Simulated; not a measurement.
# Ba2Gd2Cu2Se6, PBE: a self-consistent calculation at fixed positions

Program: an electronic-structure code (development build), plane waves with its own PAW datasets. The cell is strained, with displaced atoms. It was generated, and needn't be a real material.

## Input

Lengths are in Å, energies in eV and positions fractional. Keys for the starting density, mixing and convergence are left out.

```yaml
crystal:
  lattice:
    - [4.307485, 0.027341, -0.08972]
    - [2.108347, -6.727848, -0.089645]
    - [0.228791, -0.068784, -10.695979]
  atoms:
    - { symbol: Ba, position: [0.736112, 0.511592, 0.760216] }
    - { symbol: Ba, position: [0.220341, 0.554734, 0.250545] }
    - { symbol: Gd, position: [0.966949, 0.99724, 0.992286] }
    - { symbol: Gd, position: [0.020477, 0.011892, 0.468394] }
    - { symbol: Cu, position: [0.415518, 0.089323, 0.726899] }
    - { symbol: Cu, position: [0.571154, 0.932827, 0.244017] }
    - { symbol: Se, position: [0.392623, 0.275493, 0.927771] }
    - { symbol: Se, position: [0.626507, 0.734916, 0.427521] }
    - { symbol: Se, position: [0.613983, 0.721307, 0.073178] }
    - { symbol: Se, position: [0.350115, 0.289674, 0.542726] }
    - { symbol: Se, position: [0.074548, 0.851628, 0.772631] }
    - { symbol: Se, position: [0.898211, 0.15163, 0.245833] }
kpoints:
  mp_grid: { grid: [5, 3, 2], shift: [0.0, 0.0, 0.0] }
magnetization:
  spin_polarized: false
scf:
  occupations: { method: fermi_dirac }
  lower_state_search: "off"
hamiltonian:
  pseudopotentials: { kind: paw }
  xc: pbe
basis:
  ecutwfc: 420
```

## Result

- Free energy: -76631.2440 eV per cell, -6385.9370 eV per atom (its zero depends on the PAW datasets)
- Energy extrapolated to zero smearing: -76630.3711 eV per cell
- Valence electrons: 190
- k-points at the start of the run: 16
- Spin: not polarised

Electrons near each atom are the smooth valence density's integral over a sphere (radii in Å: Ba 1.40, Gd 1.40, Cu 1.40, Se 1.40). The spheres may overlap, only waves up to 11 Å⁻¹ are summed, and the values aren't ionic charges.

| Atom | Electrons |
|---|---|
| Ba 1 | 7.38 |
| Ba 2 | 7.42 |
| Gd 3 | 15.92 |
| Gd 4 | 15.89 |
| Cu 5 | 18.43 |
| Cu 6 | 18.71 |
| Se 7 | 15.12 |
| Se 8 | 15.17 |
| Se 9 | 15.17 |
| Se 10 | 15.06 |
| Se 11 | 15.16 |
| Se 12 | 15.19 |

Long-wave Fourier components of the smooth valence density, as its integral over the cell times exp(-iG·r), in electrons:

| h k l | d, Å | Re | Im |
|---|---|---|---|
| 0 0 1 | 10.688 | 0.44 | -5.67 |
| 0 1 0 | 6.741 | 55.2 | 0.24 |
| 0 1 1 | 5.737 | 17.4 | 0.89 |
| 0 1 -1 | 5.667 | -17.3 | 8.74 |
| 0 0 2 | 5.344 | -8.68 | 8.84 |
| 0 1 2 | 4.215 | -15.0 | -0.55 |
| 0 1 -2 | 4.160 | -12.0 | -7.01 |
| 1 0 0 | 4.117 | -17.2 | 0.94 |
| 1 1 0 | 4.084 | -11.9 | 3.13 |
| 1 0 1 | 3.889 | 32.7 | 7.83 |
| 1 1 1 | 3.873 | -9.19 | 3.47 |
| 1 0 -1 | 3.795 | -30.4 | 6.97 |
| 1 1 -1 | 3.760 | 24.1 | 6.65 |
| 0 0 3 | 3.563 | -6.03 | -5.71 |

This state isn't known to be the ground state.
